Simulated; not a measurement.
# Ru, PBE: a self-consistent calculation at fixed positions

Program: an electronic-structure code (development build), plane waves with its own PAW datasets. The cell is a known structure type with other elements put in, then strained and with its atoms displaced. It was generated, and needn't be a real material.

## Input

Lengths are in Å, energies in eV and positions fractional. Keys for the starting density, mixing and convergence are left out.

```yaml
crystal:
  lattice:
    - [0.058588, 1.817135, 1.840955]
    - [1.854506, 0.017941, 1.881602]
    - [1.864732, 1.868008, 0.007715]
  atoms:
    - { symbol: Ru, position: [0.951455, 0.043461, 0.966094] }
kpoints:
  mp_grid: { grid: [8, 8, 8], shift: [0.5, 0.0, 0.0] }
magnetization:
  spin_polarized: false
scf:
  occupations: { method: fermi_dirac }
  lower_state_search: "off"
hamiltonian:
  pseudopotentials: { kind: paw }
  xc: pbe
basis:
  ecutwfc: 420
```

## Result

- Free energy: -5878.3850 eV per cell, -5878.3850 eV per atom (its zero depends on the PAW datasets)
- Energy extrapolated to zero smearing: -5878.3678 eV per cell
- Valence electrons: 16
- k-points at the start of the run: 256
- Spin: not polarised

Electrons near each atom are the smooth valence density's integral over a sphere (radii in Å: Ru 1.40). The spheres may overlap, only waves up to 11 Å⁻¹ are summed, and the values aren't ionic charges.

| Atom | Electrons |
|---|---|
| Ru 1 | 15.75 |

Long-wave Fourier components of the smooth valence density, as its integral over the cell times exp(-iG·r), in electrons:

| h k l | d, Å | Re | Im |
|---|---|---|---|
| 1 1 1 | 2.157 | 6.28 | 1.57 |
| 0 0 1 | 2.145 | 6.27 | 1.36 |
| 0 1 0 | 2.129 | 6.11 | -1.71 |
| 1 0 0 | 2.067 | 5.77 | 1.82 |
| 1 1 0 | 1.857 | 5.02 | 0.16 |
| 1 0 1 | 1.832 | 4.25 | 2.42 |
| 0 1 1 | 1.829 | 4.87 | -0.29 |
| 1 2 1 | 1.321 | 2.09 | -0.06 |
| 1 1 2 | 1.320 | 1.87 | 0.92 |
| 0 1 -1 | 1.317 | 1.83 | -0.96 |
| 2 1 1 | 1.292 | 1.64 | 1.00 |
| 1 0 -1 | 1.286 | 1.88 | 0.17 |
| 1 -1 0 | 1.271 | 1.51 | 0.99 |
| 1 2 0 | 1.127 | 0.99 | -0.24 |

This state isn't known to be the ground state.
